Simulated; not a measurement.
# Cs3GaF6, a composed functional: a self-consistent calculation at fixed positions

Program: an electronic-structure code (development build), plane waves with its own PAW datasets. The cell is a slab in vacuum. It was generated, and needn't be a real material.

## Input

Lengths are in Å, energies in eV and positions fractional. Keys for the starting density, mixing and convergence are left out.

```yaml
crystal:
  lattice:
    - [6.893686, 0.0, 0.0]
    - [3.431375, -5.905065, 0.0]
    - [0.0, 0.0, 21.41423839]
  atoms:
    - { symbol: Cs, position: [0.78066, 0.817161, 0.41295661] }
    - { symbol: Cs, position: [0.455921, 0.474579, 0.5379915] }
    - { symbol: Cs, position: [0.132809, 0.120103, 0.47889325] }
    - { symbol: Ga, position: [0.787993, 0.799867, 0.60306784] }
    - { symbol: F, position: [0.940928, 0.916433, 0.55002105] }
    - { symbol: F, position: [0.719186, 0.320904, 0.39693217] }
    - { symbol: F, position: [0.318813, 0.329806, 0.40552948] }
    - { symbol: F, position: [0.530803, 0.917745, 0.55467402] }
    - { symbol: F, position: [0.346257, 0.729545, 0.40022985] }
    - { symbol: F, position: [0.920275, 0.532044, 0.55760149] }
kpoints:
  mp_grid: { grid: [3, 3, 1], shift: [0.0, 0.0, 0.0] }
magnetization:
  spin_polarized: false
scf:
  occupations: { method: fermi_dirac }
  lower_state_search: "off"
hamiltonian:
  pseudopotentials: { kind: paw }
  xc: { exchange: pbe, correlation: none }
efield:
  axis: 3
  dipole_correction: true
basis:
  ecutwfc: 420
```

## Result

- Free energy: -25315.7363 eV per cell, -2531.5736 eV per atom (its zero depends on the PAW datasets)
- Energy extrapolated to zero smearing: -25315.5247 eV per cell
- Valence electrons: 82
- k-points at the start of the run: 5
- Spin: not polarised

Electrons near each atom are the smooth valence density's integral over a sphere (radii in Å: Cs 1.40, Ga 1.40, F 0.96). The spheres may overlap, only waves up to 11 Å⁻¹ are summed, and the values aren't ionic charges.

| Atom | Electrons |
|---|---|
| Cs 1 | 6.63 |
| Cs 2 | 6.64 |
| Cs 3 | 6.69 |
| Ga 4 | 12.42 |
| F 5 | 6.66 |
| F 6 | 6.47 |
| F 7 | 6.50 |
| F 8 | 6.68 |
| F 9 | 6.49 |
| F 10 | 6.68 |

Long-wave Fourier components of the smooth valence density, as its integral over the cell times exp(-iG·r), in electrons:

| h k l | d, Å | Re | Im |
|---|---|---|---|
| 0 0 1 | 21.414 | -71.6 | -1.28 |
| 0 0 2 | 10.707 | 44.7 | 0.42 |
| 0 0 3 | 7.138 | -11.7 | 3.61 |
| 1 0 0 | 5.960 | -0.27 | 12.6 |
| 1 1 0 | 5.947 | -9.26 | 7.65 |
| 0 1 0 | 5.905 | 2.58 | 13.9 |
| 1 0 1 | 5.742 | -9.02 | -4.40 |
| 1 0 -1 | 5.742 | 8.39 | -15.3 |
| 1 1 1 | 5.730 | 4.71 | -16.0 |
| 1 1 -1 | 5.730 | 11.0 | 4.30 |
| 0 1 1 | 5.693 | -12.3 | -7.07 |
| 0 1 -1 | 5.693 | 6.86 | -15.6 |
| 0 0 4 | 5.354 | -15.9 | -10.1 |
| 1 0 2 | 5.208 | 16.2 | -5.69 |

This state isn't known to be the ground state.
